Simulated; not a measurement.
# SiC2N, r2SCAN: a self-consistent calculation at fixed positions

Program: an electronic-structure code (development build), plane waves with its own PAW datasets. The cell is a known structure type with other elements put in, then strained and with its atoms displaced. It was generated, and needn't be a real material.

## Input

Lengths are in Å, energies in eV and positions fractional. Keys for the starting density, mixing and convergence are left out.

```yaml
crystal:
  lattice:
    - [2.810365, 0.072045, 0.035167]
    - [0.071316, 2.755157, 0.078276]
    - [0.049901, 0.112206, 3.958015]
  atoms:
    - { symbol: Si, position: [0.529521, 0.010789, 0.124486] }
    - { symbol: C, position: [0.989641, 0.974102, 0.864286] }
    - { symbol: C, position: [0.009653, 0.512916, 0.611319] }
    - { symbol: "N", position: [0.50095, 0.474773, 0.380378] }
kpoints:
  mp_grid: { grid: [6, 7, 5], shift: [0.5, 0.5, 0.0] }
magnetization:
  spin_polarized: false
scf:
  occupations: { method: fermi_dirac }
  lower_state_search: "off"
hamiltonian:
  pseudopotentials: { kind: paw }
  xc: r2scan
basis:
  ecutwfc: 500
```

## Result

- Free energy: -1523.1588 eV per cell, -380.7897 eV per atom (its zero depends on the PAW datasets)
- Energy extrapolated to zero smearing: -1523.1457 eV per cell
- Valence electrons: 17
- k-points at the start of the run: 105
- Spin: not polarised

Electrons near each atom are the smooth valence density's integral over a sphere (radii in Å: Si 1.40, C 1.06, N 1.02). The spheres may overlap, only waves up to 11 Å⁻¹ are summed, and the values aren't ionic charges.

| Atom | Electrons |
|---|---|
| Si 1 | 5.96 |
| C 2 | 4.41 |
| C 3 | 3.93 |
| N 4 | 5.37 |

Long-wave Fourier components of the smooth valence density, as its integral over the cell times exp(-iG·r), in electrons:

| h k l | d, Å | Re | Im |
|---|---|---|---|
| 0 0 1 | 3.952 | -1.69 | 0.05 |
| 1 0 0 | 2.807 | 0.21 | 0.24 |
| 0 1 0 | 2.749 | -2.04 | -0.02 |
| 0 1 1 | 2.318 | 4.01 | 2.27 |
| 1 0 1 | 2.314 | 1.65 | 4.50 |
| 1 0 -1 | 2.264 | 1.62 | -4.00 |
| 0 1 -1 | 2.200 | 4.72 | -1.44 |
| 1 1 0 | 2.016 | 2.15 | 0.84 |
| 0 0 2 | 1.976 | 0.27 | 2.19 |
| 1 -1 0 | 1.916 | 2.02 | -0.43 |
| 1 1 1 | 1.839 | 0.04 | -1.28 |
| 1 1 -1 | 1.755 | 0.17 | 0.98 |
| 1 -1 -1 | 1.740 | 0.25 | 1.30 |
| 1 -1 1 | 1.709 | -0.03 | -0.82 |

This state isn't known to be the ground state.
